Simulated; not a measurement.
# Cu8Cr2Se6, a composed functional: a self-consistent calculation at fixed positions

Program: an electronic-structure code (development build), plane waves with its own PAW datasets. The cell is a known structure type with other elements put in, then strained and with its atoms displaced. It was generated, and needn't be a real material.

## Input

Lengths are in Å, energies in eV and positions fractional. Keys for the starting density, mixing and convergence are left out.

```yaml
crystal:
  lattice:
    - [3.672973, 0.084047, 0.053746]
    - [1.692933, -6.564455, -0.137633]
    - [-0.137374, -0.246178, -10.105404]
  atoms:
    - { symbol: Cu, position: [0.106809, 0.781761, 0.473441] }
    - { symbol: Cu, position: [0.882787, 0.231222, 0.968489] }
    - { symbol: Cu, position: [0.876967, 0.210661, 0.529977] }
    - { symbol: Cu, position: [0.096286, 0.785125, 0.020692] }
    - { symbol: Cr, position: [0.257028, 0.503743, 0.745652] }
    - { symbol: Cr, position: [0.736993, 0.499934, 0.254412] }
    - { symbol: Se, position: [0.072214, 0.856555, 0.242239] }
    - { symbol: Se, position: [0.926856, 0.144696, 0.752671] }
    - { symbol: Se, position: [0.672578, 0.692021, 0.562291] }
    - { symbol: Se, position: [0.375136, 0.295739, 0.046887] }
    - { symbol: Se, position: [0.344941, 0.313404, 0.450159] }
    - { symbol: Se, position: [0.619922, 0.704484, 0.949119] }
    - { symbol: Cu, position: [0.486626, 0.007623, 0.624032] }
    - { symbol: Cu, position: [0.502461, 0.990498, 0.123662] }
    - { symbol: Cu, position: [0.464853, 0.01554, 0.374776] }
    - { symbol: Cu, position: [0.522459, 0.989524, 0.873023] }
kpoints:
  mp_grid: { grid: [5, 3, 2], shift: [0.0, 0.0, 0.0] }
magnetization:
  spin_polarized: false
scf:
  occupations: { method: fermi_dirac, width: 0.0211 }
  lower_state_search: "off"
hamiltonian:
  pseudopotentials: { kind: paw }
  xc: { exchange: r2scan, correlation: pbe }
basis:
  ecutwfc: 500
```

## Result

- Free energy: -92664.1593 eV per cell, -5791.5100 eV per atom (its zero depends on the PAW datasets)
- Energy extrapolated to zero smearing: -92664.1578 eV per cell
- Valence electrons: 276
- k-points at the start of the run: 16
- Spin: not polarised

Electrons near each atom are the smooth valence density's integral over a sphere (radii in Å: Cu 1.40, Cr 1.40, Se 1.40). The spheres may overlap, only waves up to 11 Å⁻¹ are summed, and the values aren't ionic charges.

| Atom | Electrons |
|---|---|
| Cu 1 | 19.31 |
| Cu 2 | 19.57 |
| Cu 3 | 19.51 |
| Cu 4 | 19.62 |
| Cr 5 | 12.63 |
| Cr 6 | 12.59 |
| Se 7 | 15.50 |
| Se 8 | 15.54 |
| Se 9 | 15.75 |
| Se 10 | 16.00 |
| Se 11 | 15.86 |
| Se 12 | 16.21 |
| Cu 13 | 19.07 |
| Cu 14 | 19.26 |
| Cu 15 | 19.01 |
| Cu 16 | 19.38 |

Long-wave Fourier components of the smooth valence density, as its integral over the cell times exp(-iG·r), in electrons:

| h k l | d, Å | Re | Im |
|---|---|---|---|
| 0 0 1 | 10.093 | 0.70 | 3.32 |
| 0 1 0 | 6.596 | 58.7 | -0.05 |
| 0 1 1 | 5.648 | 17.1 | 3.34 |
| 0 1 -1 | 5.403 | -13.7 | 3.43 |
| 0 0 2 | 5.047 | 56.8 | -0.45 |
| 0 1 2 | 4.105 | 7.40 | -1.79 |
| 0 1 -2 | 3.918 | 2.40 | 0.24 |
| 1 0 0 | 3.576 | -23.6 | 0.98 |
| 1 1 0 | 3.496 | -16.1 | 1.11 |
| 1 0 -1 | 3.413 | 8.85 | 4.03 |
| 0 0 3 | 3.365 | 2.37 | 4.91 |
| 1 0 1 | 3.330 | -14.9 | 4.86 |
| 1 1 -1 | 3.316 | -5.48 | -0.44 |
| 0 2 0 | 3.298 | -17.6 | 1.20 |

This state isn't known to be the ground state.
